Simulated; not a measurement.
# Cu7Sn4S12, PBE: a self-consistent calculation at fixed positions

Program: an electronic-structure code (development build), plane waves with its own PAW datasets. The cell is a crystal's, with a point defect. It was generated, and needn't be a real material.

## Input

Lengths are in Å, energies in eV and positions fractional. Keys for the starting density, mixing and convergence are left out.

```yaml
crystal:
  lattice:
    - [4.557351, -0.000338, 6.464646]
    - [3.419207, -5.937518, 0.002409]
    - [5.749824, 5.966476, -6.49366]
  atoms:
    - { symbol: Cu, position: [0.58529, 0.379104, 0.51981], spin: 1.0 }
    - { symbol: Cu, position: [0.234787, 0.86304, 0.704859], spin: 1.0 }
    - { symbol: Cu, position: [0.749831, 0.349042, 0.191345], spin: 1.0 }
    - { symbol: Cu, position: [0.3993, 0.847589, 0.358662], spin: 1.0 }
    - { symbol: Cu, position: [0.888784, 0.403179, 0.86488], spin: 1.0 }
    - { symbol: Cu, position: [0.417563, 0.370197, 0.845424], spin: 1.0 }
    - { symbol: Cu, position: [0.886316, 0.890547, 0.362632], spin: 1.0 }
    - { symbol: Sn, position: [0.209137, 0.376538, 0.207028] }
    - { symbol: Sn, position: [0.734761, 0.871384, 0.712712] }
    - { symbol: Sn, position: [0.062524, 0.360921, 0.521378] }
    - { symbol: Sn, position: [0.571756, 0.883504, 0.031135] }
    - { symbol: S, position: [0.473115, 0.52037, 0.339159] }
    - { symbol: S, position: [0.018892, 0.988996, 0.847214] }
    - { symbol: S, position: [0.337022, 0.499877, 0.666677] }
    - { symbol: S, position: [0.829079, 0.974424, 0.192492] }
    - { symbol: S, position: [0.164903, 0.937484, 0.496163] }
    - { symbol: S, position: [0.632159, 0.42364, 0.981374] }
    - { symbol: S, position: [0.151275, 0.508601, 0.969242] }
    - { symbol: S, position: [0.635115, 0.987963, 0.458816] }
    - { symbol: S, position: [0.308415, 0.987194, 0.188924] }
    - { symbol: S, position: [0.810856, 0.471461, 0.64986] }
    - { symbol: S, position: [0.451844, 0.009012, 0.796028] }
    - { symbol: S, position: [0.9587, 0.500851, 0.3257] }
kpoints:
  mp_grid: { grid: [3, 3, 2], shift: [0.5, 0.5, 0.0] }
magnetization:
  spin_polarized: true
scf:
  occupations: { method: fermi_dirac }
hamiltonian:
  pseudopotentials: { kind: paw }
  xc: pbe
basis:
  ecutwfc: 420
```

## Result

- Free energy: -81300.5924 eV per cell, -3534.8084 eV per atom (its zero depends on the PAW datasets)
- Energy extrapolated to zero smearing: -81300.4125 eV per cell
- Valence electrons: 261
- k-points at the start of the run: 10
- Spin: collinear, with every site's spin moment under 0.01 μB

Electrons near each atom are the smooth valence density's integral over a sphere (radii in Å: Cu 1.40, Sn 1.40, S 1.32). The spheres may overlap, only waves up to 11 Å⁻¹ are summed, and the values aren't ionic charges.

| Atom | Electrons |
|---|---|
| Cu 1 | 18.60 |
| Cu 2 | 18.74 |
| Cu 3 | 18.39 |
| Cu 4 | 18.98 |
| Cu 5 | 18.32 |
| Cu 6 | 18.93 |
| Cu 7 | 19.00 |
| Sn 8 | 12.17 |
| Sn 9 | 12.11 |
| Sn 10 | 12.20 |
| Sn 11 | 12.02 |
| S 12 | 5.42 |
| S 13 | 5.12 |
| S 14 | 5.34 |
| S 15 | 5.59 |
| S 16 | 5.26 |
| S 17 | 5.40 |
| S 18 | 5.12 |
| S 19 | 5.26 |
| S 20 | 5.34 |
| S 21 | 5.44 |
| S 22 | 5.41 |
| S 23 | 5.50 |

Long-wave Fourier components of the smooth valence density, as its integral over the cell times exp(-iG·r), in electrons:

| h k l | d, Å | Re | Im |
|---|---|---|---|
| 0 0 1 | 10.178 | -20.1 | 2.18 |
| 1 0 0 | 7.505 | -15.6 | 11.5 |
| 1 0 -1 | 6.473 | -16.5 | 9.62 |
| 0 1 0 | 6.461 | -13.2 | -10.0 |
| 0 1 -1 | 5.945 | -16.9 | -8.41 |
| 1 0 1 | 5.684 | 11.8 | 3.21 |
| 1 1 0 | 5.670 | 12.6 | -12.0 |
| 1 1 -1 | 5.599 | -15.5 | -4.84 |
| 0 0 2 | 5.089 | -26.5 | 29.0 |
| 0 1 1 | 5.069 | -11.8 | -27.3 |
| 1 0 -2 | 4.505 | -11.6 | 10.4 |
| 1 1 1 | 4.489 | -19.5 | 0.67 |
| 0 1 -2 | 4.388 | -6.03 | -14.2 |
| 1 1 -2 | 4.385 | 1.84 | 4.48 |

This state isn't known to be the ground state.
